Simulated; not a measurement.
# Yb2Mn4Sb4, PBE: a self-consistent calculation at fixed positions

Program: an electronic-structure code (development build), plane waves with its own PAW datasets. The cell is strained, with displaced atoms. It was generated, and needn't be a real material.

## Input

Lengths are in Å, energies in eV and positions fractional. Keys for the starting density, mixing and convergence are left out.

```yaml
crystal:
  lattice:
    - [6.451319, 3.881219, 0.08837]
    - [-2.187877, 3.946063, 0.032857]
    - [0.045661, 0.088776, 7.381284]
  atoms:
    - { symbol: Yb, position: [0.972789, 0.031259, 0.012765] }
    - { symbol: Yb, position: [0.508115, 0.568405, 0.041932] }
    - { symbol: Mn, position: [0.150571, 0.566445, 0.630398] }
    - { symbol: Mn, position: [0.681866, 0.971416, 0.637682] }
    - { symbol: Mn, position: [0.348215, 0.05042, 0.355804] }
    - { symbol: Mn, position: [0.810697, 0.489171, 0.366047] }
    - { symbol: Sb, position: [0.159836, 0.549064, 0.274791] }
    - { symbol: Sb, position: [0.66373, 0.986445, 0.247019] }
    - { symbol: Sb, position: [0.338508, 0.014248, 0.722299] }
    - { symbol: Sb, position: [0.810168, 0.494045, 0.79916] }
kpoints:
  mp_grid: { grid: [3, 4, 3], shift: [0.0, 0.5, 0.0] }
magnetization:
  spin_polarized: false
scf:
  occupations: { method: fermi_dirac }
  lower_state_search: "off"
hamiltonian:
  pseudopotentials: { kind: paw }
  xc: pbe
basis:
  ecutwfc: 420
```

## Result

- Free energy: -69119.1149 eV per cell, -6911.9115 eV per atom (its zero depends on the PAW datasets)
- Energy extrapolated to zero smearing: -69118.6808 eV per cell
- Valence electrons: 168
- k-points at the start of the run: 18
- Spin: not polarised

Electrons near each atom are the smooth valence density's integral over a sphere (radii in Å: Yb 1.40, Mn 1.40, Sb 1.40). The spheres may overlap, only waves up to 11 Å⁻¹ are summed, and the values aren't ionic charges.

| Atom | Electrons |
|---|---|
| Yb 1 | 22.04 |
| Yb 2 | 22.08 |
| Mn 3 | 14.15 |
| Mn 4 | 14.17 |
| Mn 5 | 14.30 |
| Mn 6 | 14.16 |
| Sb 7 | 13.23 |
| Sb 8 | 13.41 |
| Sb 9 | 13.17 |
| Sb 10 | 13.26 |

Long-wave Fourier components of the smooth valence density, as its integral over the cell times exp(-iG·r), in electrons:

| h k l | d, Å | Re | Im |
|---|---|---|---|
| 1 0 0 | 7.523 | -2.70 | 9.17 |
| 0 0 1 | 7.379 | 6.76 | -8.81 |
| 1 0 1 | 5.329 | 1.05 | 15.1 |
| 1 0 -1 | 5.209 | 1.89 | 4.37 |
| 0 1 0 | 4.509 | 2.16 | 10.0 |
| 1 1 0 | 3.929 | -6.29 | -5.80 |
| 0 1 1 | 3.872 | -2.16 | 5.15 |
| 0 1 -1 | 3.824 | 0.79 | -1.96 |
| 1 -1 0 | 3.809 | -8.92 | 6.19 |
| 2 0 0 | 3.761 | -9.62 | 1.35 |
| 0 0 2 | 3.690 | -11.3 | -7.13 |
| 1 1 1 | 3.503 | 50.7 | -16.6 |
| 1 1 -1 | 3.434 | 42.9 | -10.4 |
| 1 -1 -1 | 3.385 | 40.1 | 17.8 |

This state isn't known to be the ground state.
